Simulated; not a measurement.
# CsRh, PBE: a self-consistent calculation at fixed positions

Program: an electronic-structure code (development build), plane waves with its own PAW datasets. The cell is a known structure type with other elements put in, at an estimated volume. It was generated, and needn't be a real material.

## Input

Lengths are in Å, energies in eV and positions fractional. Keys for the starting density, mixing and convergence are left out.

```yaml
crystal:
  lattice:
    - [0.0, 3.345901, 3.345901]
    - [3.345901, 0.0, 3.345901]
    - [3.345901, 3.345901, 0.0]
  atoms:
    - { symbol: Cs, position: [0.0, 0.0, 0.0] }
    - { symbol: Rh, position: [0.5, 0.5, 0.5] }
kpoints:
  mp_grid: { grid: [5, 5, 5], shift: [0.0, 0.0, 0.0] }
magnetization:
  spin_polarized: false
scf:
  occupations: { method: methfessel_paxton, width: 0.0212 }
  lower_state_search: "off"
hamiltonian:
  pseudopotentials: { kind: paw }
  xc: pbe
basis:
  ecutwfc: 420
```

## Result

- Free energy: -12070.4990 eV per cell, -6035.2495 eV per atom (its zero depends on the PAW datasets)
- Energy extrapolated to zero smearing: -12070.4988 eV per cell
- Valence electrons: 26
- k-points at the start of the run: 10
- Spin: not polarised

Electrons near each atom are the smooth valence density's integral over a sphere (radii in Å: Cs 1.40, Rh 1.40). The spheres may overlap, only waves up to 11 Å⁻¹ are summed, and the values aren't ionic charges.

| Atom | Electrons |
|---|---|
| Cs 1 | 6.68 |
| Rh 2 | 15.96 |

Long-wave Fourier components of the smooth valence density, as its integral over the cell times exp(-iG·r), in electrons:

| h k l | d, Å | Re | Im |
|---|---|---|---|
| 0 0 1 | 3.864 | -8.38 | 0.00 |
| 0 1 0 | 3.864 | -8.38 | 0.00 |
| 1 0 0 | 3.864 | -8.38 | 0.00 |
| 1 1 1 | 3.864 | -8.38 | 0.00 |
| 0 1 1 | 3.346 | 15.3 | 0.00 |
| 1 0 1 | 3.346 | 15.3 | 0.00 |
| 1 1 0 | 3.346 | 15.3 | 0.00 |
| 0 1 -1 | 2.366 | 10.1 | 0.00 |
| 1 0 -1 | 2.366 | 10.1 | 0.00 |
| 1 1 2 | 2.366 | 10.1 | 0.00 |
| 1 2 1 | 2.366 | 10.1 | 0.00 |
| 1 -1 0 | 2.366 | 10.1 | 0.00 |
| 2 1 1 | 2.366 | 10.1 | 0.00 |
| 0 1 2 | 2.018 | -6.23 | 0.00 |

This state isn't known to be the ground state.
